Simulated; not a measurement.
# Au2K2SeTe, r2SCAN: a self-consistent calculation at fixed positions

Program: an electronic-structure code (development build), plane waves with its own PAW datasets. The cell is a crystal's, with a point defect. It was generated, and needn't be a real material.

## Input

Lengths are in Å, energies in eV and positions fractional. Keys for the starting density, mixing and convergence are left out.

```yaml
crystal:
  lattice:
    - [2.248263, 3.918661, 0.018267]
    - [-2.262731, 3.927014, 0.004184]
    - [0.029536, 0.027184, 9.354593]
  atoms:
    - { symbol: Au, position: [0.334188, 0.344789, 0.257588] }
    - { symbol: Au, position: [0.643406, 0.668908, 0.740776] }
    - { symbol: K, position: [0.982802, 0.968571, 0.00277] }
    - { symbol: K, position: [0.975419, 0.008028, 0.488847] }
    - { symbol: Se, position: [0.336009, 0.312021, 0.765782] }
    - { symbol: Te, position: [0.654358, 0.674115, 0.242326] }
kpoints:
  mp_grid: { grid: [5, 5, 2], shift: [0.0, 0.5, 0.5] }
magnetization:
  spin_polarized: false
scf:
  occupations: { method: fermi_dirac }
  lower_state_search: "off"
hamiltonian:
  pseudopotentials: { kind: paw }
  xc: r2scan
total_charge: -2
basis:
  ecutwfc: 500
```

## Result

- Free energy: -41867.9050 eV per cell, -6977.9842 eV per atom (its zero depends on the PAW datasets)
- Energy extrapolated to zero smearing: -41867.8341 eV per cell
- Valence electrons: 90
- k-points at the start of the run: 25
- Spin: not polarised

Electrons near each atom are the smooth valence density's integral over a sphere (radii in Å: Au 1.40, K 1.40, Se 1.40, Te 1.40). The spheres may overlap, only waves up to 11 Å⁻¹ are summed, and the values aren't ionic charges.

| Atom | Electrons |
|---|---|
| Au 1 | 18.19 |
| Au 2 | 18.03 |
| K 3 | 7.93 |
| K 4 | 7.94 |
| Se 5 | 15.20 |
| Te 6 | 14.46 |

Long-wave Fourier components of the smooth valence density, as its integral over the cell times exp(-iG·r), in electrons:

| h k l | d, Å | Re | Im |
|---|---|---|---|
| 0 0 1 | 9.354 | 0.33 | -0.46 |
| 0 0 2 | 4.677 | -43.0 | 1.83 |
| 1 1 0 | 3.923 | -12.7 | 2.24 |
| 0 1 0 | 3.917 | -12.9 | 0.00 |
| 1 0 0 | 3.904 | -16.9 | -0.94 |
| 1 1 1 | 3.625 | 4.95 | -0.09 |
| 0 1 -1 | 3.616 | 2.15 | -0.26 |
| 1 0 1 | 3.614 | -2.96 | -3.07 |
| 1 1 -1 | 3.610 | -6.16 | 3.70 |
| 0 1 1 | 3.610 | -2.20 | 1.52 |
| 1 0 -1 | 3.592 | 2.84 | 1.21 |
| 0 0 3 | 3.118 | -0.71 | -2.52 |
| 1 1 2 | 3.014 | 25.2 | 1.69 |
| 1 0 2 | 3.010 | 38.5 | 3.88 |

This state isn't known to be the ground state.
